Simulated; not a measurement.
# Ni2F4, a composed functional: a self-consistent calculation at fixed positions

Program: an electronic-structure code (development build), plane waves with its own PAW datasets. The cell is strained, with displaced atoms. It was generated, and needn't be a real material.

## Input

Lengths are in Å, energies in eV and positions fractional. Keys for the starting density, mixing and convergence are left out.

```yaml
crystal:
  lattice:
    - [4.589879, 0.000147, -0.035288]
    - [0.000147, 4.6814, -0.077829]
    - [-0.023402, -0.051615, 3.058871]
  atoms:
    - { symbol: Ni, position: [0.993673, 0.991329, 0.988096], spin: 2.0 }
    - { symbol: Ni, position: [0.538178, 0.49473, 0.494968], spin: -2.0 }
    - { symbol: F, position: [0.274494, 0.288959, 0.013252] }
    - { symbol: F, position: [0.22887, 0.802178, 0.459697] }
    - { symbol: F, position: [0.699654, 0.694943, 0.063609] }
    - { symbol: F, position: [0.798801, 0.197411, 0.487431] }
kpoints:
  mp_grid: { grid: [4, 4, 6], shift: [0, 0, 0] }
magnetization:
  spin_polarized: true
scf:
  occupations: { method: fermi_dirac }
hamiltonian:
  pseudopotentials: { kind: paw }
  xc: { exchange: pbe, correlation: pbe, exx: { coeff: 0.234 } }
basis:
  ecutwfc: 420
```

## Result

- Free energy: -14911.2240 eV per cell, -2485.2040 eV per atom (its zero depends on the PAW datasets)
- Energy extrapolated to zero smearing: -14911.2240 eV per cell
- Valence electrons: 64
- k-points at the start of the run: 52
- Spin: collinear
- Total spin moment of the cell: about 0.0 μB

Electrons near each atom are the smooth valence density's integral over a sphere (radii in Å: Ni 1.38, F 0.96). The spheres may overlap, only waves up to 11 Å⁻¹ are summed, and the values aren't ionic charges. The spin moments are the program's own, from other spheres that don't overlap.

| Atom | Electrons | Spin moment, μB |
|---|---|---|
| Ni 1 | 17.64 | 1.72 |
| Ni 2 | 17.85 | -1.69 |
| F 3 | 6.77 | -0.01 |
| F 4 | 6.77 | 0.04 |
| F 5 | 6.83 | -0.04 |
| F 6 | 6.82 | 0.02 |

Long-wave Fourier components of the smooth valence density, as its integral over the cell times exp(-iG·r), in electrons:

| h k l | d, Å | Re | Im |
|---|---|---|---|
| 0 1 0 | 4.679 | 0.41 | 0.13 |
| 1 0 0 | 4.590 | 0.24 | 3.71 |
| 1 -1 0 | 3.277 | 28.9 | -2.75 |
| 1 1 0 | 3.276 | 28.9 | -3.82 |
| 0 0 1 | 3.057 | -0.29 | -3.90 |
| 0 1 -1 | 2.600 | 16.7 | -0.84 |
| 1 0 -1 | 2.563 | 19.4 | -4.65 |
| 1 0 1 | 2.527 | 20.5 | -1.26 |
| 0 1 1 | 2.521 | 20.8 | 2.25 |
| 0 2 0 | 2.340 | 8.40 | 1.24 |
| 2 0 0 | 2.295 | 5.67 | -4.35 |
| 1 1 -1 | 2.275 | -14.9 | 2.60 |
| 1 -1 1 | 2.250 | 16.1 | 2.16 |
| 1 -1 -1 | 2.222 | 16.8 | 2.79 |

This state isn't known to be the ground state.
